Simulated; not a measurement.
# EuSi2Al2, PBE: a self-consistent calculation at fixed positions

Program: an electronic-structure code (development build), plane waves with its own PAW datasets. The cell matches entry 1519097 of the Crystallography Open Database, at 1.000 times its volume per atom.

## Input

Lengths are in Å, energies in eV and positions fractional. Keys for the starting density, mixing and convergence are left out.

```yaml
crystal:
  lattice:
    - [2.0907, 3.621197, 0.0]
    - [-2.0907, 3.621197, 0.0]
    - [0.0, 0.0, 7.259695]
  atoms:
    - { symbol: Eu, position: [0.0, 0.0, 0.0] }
    - { symbol: Si, position: [0.33333, 0.33334, 0.2617] }
    - { symbol: Si, position: [0.66667, 0.66666, 0.7383] }
    - { symbol: Al, position: [0.33333, 0.33334, 0.6298] }
    - { symbol: Al, position: [0.66667, 0.66666, 0.3702] }
kpoints:
  mp_grid: { grid: [5, 5, 3], shift: [0.0, 0.0, 0.0] }
magnetization:
  spin_polarized: false
scf:
  occupations: { method: fermi_dirac }
  lower_state_search: "off"
hamiltonian:
  pseudopotentials: { kind: paw }
  xc: pbe
basis:
  ecutwfc: 420
```

## Result

- Free energy: -11108.3072 eV per cell, -2221.6614 eV per atom (its zero depends on the PAW datasets)
- Energy extrapolated to zero smearing: -11107.8613 eV per cell
- Valence electrons: 31
- k-points at the start of the run: 12
- Spin: not polarised

Electrons near each atom are the smooth valence density's integral over a sphere (radii in Å: Eu 1.40, Si 1.40, Al 1.40). The spheres may overlap, only waves up to 11 Å⁻¹ are summed, and the values aren't ionic charges.

| Atom | Electrons |
|---|---|
| Eu 1 | 14.73 |
| Si 2 | 3.41 |
| Si 3 | 3.41 |
| Al 4 | 2.07 |
| Al 5 | 2.07 |

Long-wave Fourier components of the smooth valence density, as its integral over the cell times exp(-iG·r), in electrons:

| h k l | d, Å | Re | Im |
|---|---|---|---|
| 0 0 1 | 7.260 | 11.5 | 0.00 |
| 0 0 2 | 3.630 | 7.58 | 0.00 |
| 0 1 0 | 3.621 | 8.51 | 0.00 |
| 1 0 0 | 3.621 | 8.51 | 0.00 |
| 1 1 0 | 3.621 | 8.51 | 0.00 |
| 0 1 1 | 3.240 | 9.26 | 0.00 |
| 0 1 -1 | 3.240 | 12.3 | 0.00 |
| 1 0 1 | 3.240 | 9.26 | 0.00 |
| 1 0 -1 | 3.240 | 12.3 | 0.00 |
| 1 1 1 | 3.240 | 12.3 | 0.00 |
| 1 1 -1 | 3.240 | 9.26 | 0.00 |
| 0 1 2 | 2.564 | 8.75 | 0.00 |
| 0 1 -2 | 2.564 | 8.96 | 0.00 |
| 1 0 2 | 2.564 | 8.75 | 0.00 |

This state isn't known to be the ground state.
